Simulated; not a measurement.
# Si2Al2Sr3, a composed functional: a self-consistent calculation at fixed positions

Program: an electronic-structure code (development build), plane waves with its own PAW datasets. The cell is strained, with displaced atoms. It was generated, and needn't be a real material.

## Input

Lengths are in Å, energies in eV and positions fractional. Keys for the starting density, mixing and convergence are left out.

```yaml
crystal:
  lattice:
    - [0.033263, -0.011366, 4.749313]
    - [4.057762, 0.02749, 0.028058]
    - [2.076384, 9.351534, -2.382994]
  atoms:
    - { symbol: Si, position: [0.379868, 0.656242, 0.722461] }
    - { symbol: Si, position: [0.633988, 0.372813, 0.272637] }
    - { symbol: Al, position: [0.453209, 0.076885, 0.874914] }
    - { symbol: Al, position: [0.58133, 0.923722, 0.134369] }
    - { symbol: Sr, position: [0.984603, 0.516901, 0.000902] }
    - { symbol: Sr, position: [0.196722, 0.799385, 0.36973] }
    - { symbol: Sr, position: [0.853412, 0.218321, 0.629365] }
kpoints:
  mp_grid: { grid: [2, 3, 1], shift: [0, 0, 0] }
magnetization:
  spin_polarized: false
scf:
  occupations: { method: fermi_dirac }
hamiltonian:
  pseudopotentials: { kind: paw }
  xc:
    exchange: pbe
    correlation: pbe
    exx: [{ coeff: 0.208, omega: 1.167 }, { coeff: 0.127 }]
basis:
  ecutwfc: 420
```

## Result

The hybrid ran on the mesh above. Its free energy and density were then corrected to a 4×5×2 mesh, by adding the change that a PBE run showed between the two meshes.

- Free energy: -12988.6542 eV per cell, -1855.5220 eV per atom (its zero depends on the PAW datasets)
- Valence electrons: 44
- k-points at the start of the run: 4
- Spin: not polarised

Electrons near each atom are the smooth valence density's integral over a sphere (radii in Å: Si 1.40, Al 1.40, Sr 1.40). The spheres may overlap, only waves up to 11 Å⁻¹ are summed, and the values aren't ionic charges.

| Atom | Electrons |
|---|---|
| Si 1 | 3.32 |
| Si 2 | 3.38 |
| Al 3 | 2.27 |
| Al 4 | 2.35 |
| Sr 5 | 8.08 |
| Sr 6 | 8.07 |
| Sr 7 | 8.06 |

Long-wave Fourier components of the smooth valence density, as its integral over the cell times exp(-iG·r), in electrons:

| h k l | d, Å | Re | Im |
|---|---|---|---|
| 0 0 1 | 9.331 | -0.85 | -0.20 |
| 0 0 2 | 4.666 | 1.05 | -0.23 |
| 1 0 -1 | 4.608 | 5.29 | 0.40 |
| 1 0 0 | 4.597 | 6.86 | 0.12 |
| 0 1 1 | 3.976 | 0.00 | 0.48 |
| 0 1 0 | 3.953 | -3.36 | 0.71 |
| 1 0 -2 | 3.784 | -2.01 | 2.16 |
| 1 0 1 | 3.766 | -2.91 | 2.29 |
| 0 1 2 | 3.420 | -12.2 | 0.93 |
| 0 1 -1 | 3.377 | -11.2 | 0.78 |
| 0 0 3 | 3.111 | 12.7 | 0.11 |
| 1 1 0 | 3.106 | 5.62 | -2.14 |
| 1 -1 -1 | 3.064 | 6.04 | -1.77 |
| 1 1 1 | 2.954 | -9.92 | 1.13 |

This state isn't known to be the ground state.
